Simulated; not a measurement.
# SrGaHSi, PBE: a self-consistent calculation at fixed positions

Program: an electronic-structure code (development build), plane waves with its own PAW datasets. The cell matches entry 4124020 of the Crystallography Open Database, at 1.043 times its volume per atom.

## Input

Lengths are in Å, energies in eV and positions fractional. Keys for the starting density, mixing and convergence are left out.

```yaml
crystal:
  lattice:
    - [2.123898, 3.678698, 0.0]
    - [-2.123898, 3.678698, 0.0]
    - [0.0, 0.0, 5.073804]
  atoms:
    - { symbol: Sr, position: [0.0, 0.0, 0.0] }
    - { symbol: Ga, position: [0.6667, 0.6666, 0.5494] }
    - { symbol: H, position: [0.6667, 0.6666, 0.9031] }
    - { symbol: Si, position: [0.3333, 0.3334, 0.4444] }
kpoints:
  mp_grid: { grid: [5, 5, 4], shift: [0.0, 0.0, 0.0] }
magnetization:
  spin_polarized: false
scf:
  occupations: { method: fermi_dirac }
  lower_state_search: "off"
hamiltonian:
  pseudopotentials: { kind: paw }
  xc: pbe
basis:
  ecutwfc: 420
```

## Result

- Free energy: -7980.5300 eV per cell, -1995.1325 eV per atom (its zero depends on the PAW datasets)
- Energy extrapolated to zero smearing: -7980.5285 eV per cell
- Valence electrons: 28
- k-points at the start of the run: 33
- Spin: not polarised

Electrons near each atom are the smooth valence density's integral over a sphere (radii in Å: Sr 1.40, Ga 1.40, H 0.66, Si 1.40). The spheres may overlap, only waves up to 11 Å⁻¹ are summed, and the values aren't ionic charges.

| Atom | Electrons |
|---|---|
| Sr 1 | 8.03 |
| Ga 2 | 12.18 |
| H 3 | 0.67 |
| Si 4 | 3.28 |

Long-wave Fourier components of the smooth valence density, as its integral over the cell times exp(-iG·r), in electrons:

| h k l | d, Å | Re | Im |
|---|---|---|---|
| 0 0 1 | 5.074 | -5.18 | 3.01 |
| 0 1 0 | 3.679 | -0.68 | 7.82 |
| 1 0 0 | 3.679 | -0.67 | 7.83 |
| 1 1 0 | 3.679 | -0.67 | -7.83 |
| 0 1 1 | 2.978 | 5.98 | -7.47 |
| 0 1 -1 | 2.978 | 12.2 | -4.70 |
| 1 0 1 | 2.978 | 5.98 | -7.47 |
| 1 0 -1 | 2.978 | 12.2 | -4.70 |
| 1 1 1 | 2.978 | 12.2 | 4.70 |
| 1 1 -1 | 2.978 | 5.98 | 7.47 |
| 0 0 2 | 2.537 | 11.0 | -3.87 |
| 1 -1 0 | 2.124 | 10.5 | 0.00 |
| 1 2 0 | 2.124 | 10.5 | 0.00 |
| 2 1 0 | 2.124 | 10.5 | 0.00 |

This state isn't known to be the ground state.
